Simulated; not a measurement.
# O3ScSm, PBE: a self-consistent calculation at fixed positions

Program: an electronic-structure code (development build), plane waves with its own PAW datasets. The cell is a known structure type with other elements put in, then strained and with its atoms displaced. It was generated, and needn't be a real material.

## Input

Lengths are in Å, energies in eV and positions fractional. Keys for the starting density, mixing and convergence are left out.

```yaml
crystal:
  lattice:
    - [4.111897, -0.045197, -0.08435]
    - [-0.045197, 4.054571, 0.008751]
    - [-0.08435, 0.008751, 4.043907]
  atoms:
    - { symbol: O, position: [0.488663, 0.503672, 0.003552] }
    - { symbol: O, position: [0.001083, 0.481582, 0.495747] }
    - { symbol: O, position: [0.504416, 0.015736, 0.499312] }
    - { symbol: Sc, position: [0.504508, 0.501378, 0.505614] }
    - { symbol: Sm, position: [0.000894, 0.994364, 0.007156] }
kpoints:
  mp_grid: { grid: [5, 5, 5], shift: [0.5, 0.5, 0.0] }
magnetization:
  spin_polarized: false
scf:
  occupations: { method: fermi_dirac }
  lower_state_search: "off"
hamiltonian:
  pseudopotentials: { kind: paw }
  xc: pbe
basis:
  ecutwfc: 420
```

## Result

- Free energy: -12085.9596 eV per cell, -2417.1919 eV per atom (its zero depends on the PAW datasets)
- Energy extrapolated to zero smearing: -12085.5944 eV per cell
- Valence electrons: 45
- k-points at the start of the run: 63
- Spin: not polarised

Electrons near each atom are the smooth valence density's integral over a sphere (radii in Å: O 0.95, Sc 1.40, Sm 1.40). The spheres may overlap, only waves up to 11 Å⁻¹ are summed, and the values aren't ionic charges.

| Atom | Electrons |
|---|---|
| O 1 | 5.68 |
| O 2 | 5.66 |
| O 3 | 5.68 |
| Sc 4 | 10.56 |
| Sm 5 | 13.41 |

Long-wave Fourier components of the smooth valence density, as the integral over the cell of the density times exp(-iG·r), in electrons:

| h k l | d, Å | Re | Im |
|---|---|---|---|
| 1 0 0 | 4.109 | -2.19 | -0.11 |
| 0 1 0 | 4.054 | -2.20 | -0.55 |
| 0 0 1 | 4.041 | -2.21 | -0.50 |
| 1 0 -1 | 2.942 | 10.2 | -0.04 |
| 1 -1 0 | 2.918 | 10.1 | 0.19 |
| 0 1 1 | 2.867 | 9.92 | 0.90 |
| 0 1 -1 | 2.857 | 9.89 | 1.68 |
| 1 1 0 | 2.854 | 9.97 | 0.31 |
| 1 0 1 | 2.823 | 9.79 | -1.21 |
| 1 -1 -1 | 2.402 | 12.9 | 0.08 |
| 1 1 -1 | 2.361 | 12.6 | 0.58 |
| 1 -1 1 | 2.331 | 12.4 | -0.09 |
| 1 1 1 | 2.303 | 12.3 | 0.40 |
| 2 0 0 | 2.054 | 19.0 | -0.07 |

This state isn't known to be the ground state. Spin polarisation was switched off, and a magnetic state may lie much lower.
